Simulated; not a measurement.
# NaRhK2P6, PBE: a self-consistent calculation at fixed positions

Program: an electronic-structure code (development build), plane waves with its own PAW datasets. The cell is a known structure type with other elements put in, then strained and with its atoms displaced. It was generated, and needn't be a real material.

## Input

Lengths are in Å, energies in eV and positions fractional. Keys for the starting density, mixing and convergence are left out.

```yaml
crystal:
  lattice:
    - [0.001361, 4.56749, 4.561741]
    - [4.546655, -0.010752, 4.573855]
    - [4.531472, 4.564421, 0.00443]
  atoms:
    - { symbol: Na, position: [0.503641, 0.496156, 0.48133] }
    - { symbol: Rh, position: [0.991494, 0.014719, 0.001448] }
    - { symbol: K, position: [0.242372, 0.274022, 0.247615] }
    - { symbol: K, position: [0.726075, 0.759842, 0.767795] }
    - { symbol: P, position: [0.758927, 0.236256, 0.26464] }
    - { symbol: P, position: [0.218668, 0.76915, 0.255646] }
    - { symbol: P, position: [0.236327, 0.763491, 0.769302] }
    - { symbol: P, position: [0.766295, 0.246158, 0.736458] }
    - { symbol: P, position: [0.252998, 0.223867, 0.770023] }
    - { symbol: P, position: [0.748448, 0.76584, 0.243487] }
kpoints:
  mp_grid: { grid: [4, 4, 4], shift: [0.0, 0.0, 0.5] }
magnetization:
  spin_polarized: false
scf:
  occupations: { method: cold, width: 0.011 }
  lower_state_search: "off"
hamiltonian:
  pseudopotentials: { kind: paw }
  xc: pbe
basis:
  ecutwfc: 420
```

## Result

- Free energy: -15492.5510 eV per cell, -1549.2551 eV per atom (its zero depends on the PAW datasets)
- Energy extrapolated to zero smearing: -15492.5509 eV per cell
- Valence electrons: 74
- k-points at the start of the run: 32
- Spin: not polarised

Electrons near each atom are the smooth valence density's integral over a sphere (radii in Å: Na 1.40, Rh 1.40, K 1.40, P 1.39). The spheres may overlap, only waves up to 11 Å⁻¹ are summed, and the values aren't ionic charges.

| Atom | Electrons |
|---|---|
| Na 1 | 9.28 |
| Rh 2 | 17.41 |
| K 3 | 7.94 |
| K 4 | 7.94 |
| P 5 | 4.49 |
| P 6 | 4.45 |
| P 7 | 4.42 |
| P 8 | 4.37 |
| P 9 | 4.51 |
| P 10 | 4.38 |

Long-wave Fourier components of the smooth valence density, as its integral over the cell times exp(-iG·r), in electrons:

| h k l | d, Å | Re | Im |
|---|---|---|---|
| 0 1 0 | 5.278 | 7.76 | -1.44 |
| 1 1 1 | 5.262 | 7.47 | -1.69 |
| 1 0 0 | 5.260 | 7.09 | 0.94 |
| 0 0 1 | 5.255 | 7.62 | -1.16 |
| 1 0 1 | 4.571 | 14.2 | -0.69 |
| 1 1 0 | 4.566 | 14.3 | -0.50 |
| 0 1 1 | 4.538 | 14.2 | 2.23 |
| 0 1 -1 | 3.233 | 24.8 | -1.78 |
| 2 1 1 | 3.228 | 24.8 | 0.66 |
| 1 -1 0 | 3.226 | 24.6 | 2.91 |
| 1 2 1 | 3.224 | 24.5 | -2.14 |
| 1 1 2 | 3.216 | 24.6 | 0.21 |
| 1 0 -1 | 3.213 | 24.5 | 0.75 |
| 1 -1 1 | 2.759 | 4.63 | 0.92 |

This state isn't known to be the ground state.
